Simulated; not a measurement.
# C4O4, BLYP: a self-consistent calculation at fixed positions

Program: an electronic-structure code (development build), plane waves with its own PAW datasets. The cell is strained, with displaced atoms. It was generated, and needn't be a real material.

## Input

Lengths are in Å, energies in eV and positions fractional. Keys for the starting density, mixing and convergence are left out.

```yaml
crystal:
  lattice:
    - [5.8207534, -0.04841852, 0.10916344]
    - [-0.04841852, 5.79199473, -0.05343235]
    - [0.10916344, -0.05343235, 5.76143449]
  atoms:
    - { symbol: C, position: [0.9493414, 0.95969058, 0.94529499] }
    - { symbol: C, position: [0.54422955, 0.03182892, 0.46604935] }
    - { symbol: C, position: [0.46469237, 0.51831221, 0.04537362] }
    - { symbol: C, position: [0.04041604, 0.46737896, 0.53744586] }
    - { symbol: O, position: [0.06079929, 0.05948968, 0.06567365] }
    - { symbol: O, position: [0.43677301, 0.9289369, 0.56587623] }
    - { symbol: O, position: [0.57153515, 0.42878964, 0.92818] }
    - { symbol: O, position: [0.93124884, 0.56598285, 0.43837483] }
kpoints:
  mp_grid: { grid: [3, 3, 3], shift: [0.5, 0.0, 0.0] }
magnetization:
  spin_polarized: false
scf:
  occupations: { method: fermi_dirac }
  lower_state_search: "off"
hamiltonian:
  pseudopotentials: { kind: paw }
  xc: blyp
basis:
  ecutwfc: 420
```

## Result

- Free energy: -3276.8917 eV per cell, -409.6115 eV per atom (its zero depends on the PAW datasets)
- Energy extrapolated to zero smearing: -3276.8917 eV per cell
- Valence electrons: 40
- k-points at the start of the run: 14
- Spin: not polarised

Electrons near each atom are the smooth valence density's integral over a sphere (radii in Å: C 1.06, O 0.95). The spheres may overlap, only waves up to 11 Å⁻¹ are summed, and the values aren't ionic charges.

| Atom | Electrons |
|---|---|
| C 1 | 4.82 |
| C 2 | 5.38 |
| C 3 | 5.29 |
| C 4 | 5.20 |
| O 5 | 6.02 |
| O 6 | 6.22 |
| O 7 | 6.19 |
| O 8 | 6.15 |

Long-wave Fourier components of the smooth valence density, as its integral over the cell times exp(-iG·r), in electrons:

| h k l | d, Å | Re | Im |
|---|---|---|---|
| 1 0 0 | 5.817 | -0.01 | 0.89 |
| 0 1 0 | 5.791 | -0.02 | 0.05 |
| 0 0 1 | 5.758 | -0.36 | 0.55 |
| 1 0 1 | 4.171 | -0.21 | -4.14 |
| 1 -1 0 | 4.138 | -0.06 | -4.67 |
| 0 1 -1 | 4.120 | 0.19 | -5.43 |
| 1 1 0 | 4.071 | 0.17 | -3.82 |
| 0 1 1 | 4.047 | 0.11 | -5.04 |
| 1 0 -1 | 4.018 | 0.36 | 4.55 |
| 1 -1 1 | 3.425 | 23.2 | -1.64 |
| 1 1 1 | 3.346 | 22.8 | 1.47 |
| 1 1 -1 | 3.303 | 22.8 | -0.37 |
| 1 -1 -1 | 3.299 | 22.4 | 0.42 |
| 2 0 0 | 2.909 | 18.5 | 0.00 |

This state isn't known to be the ground state.
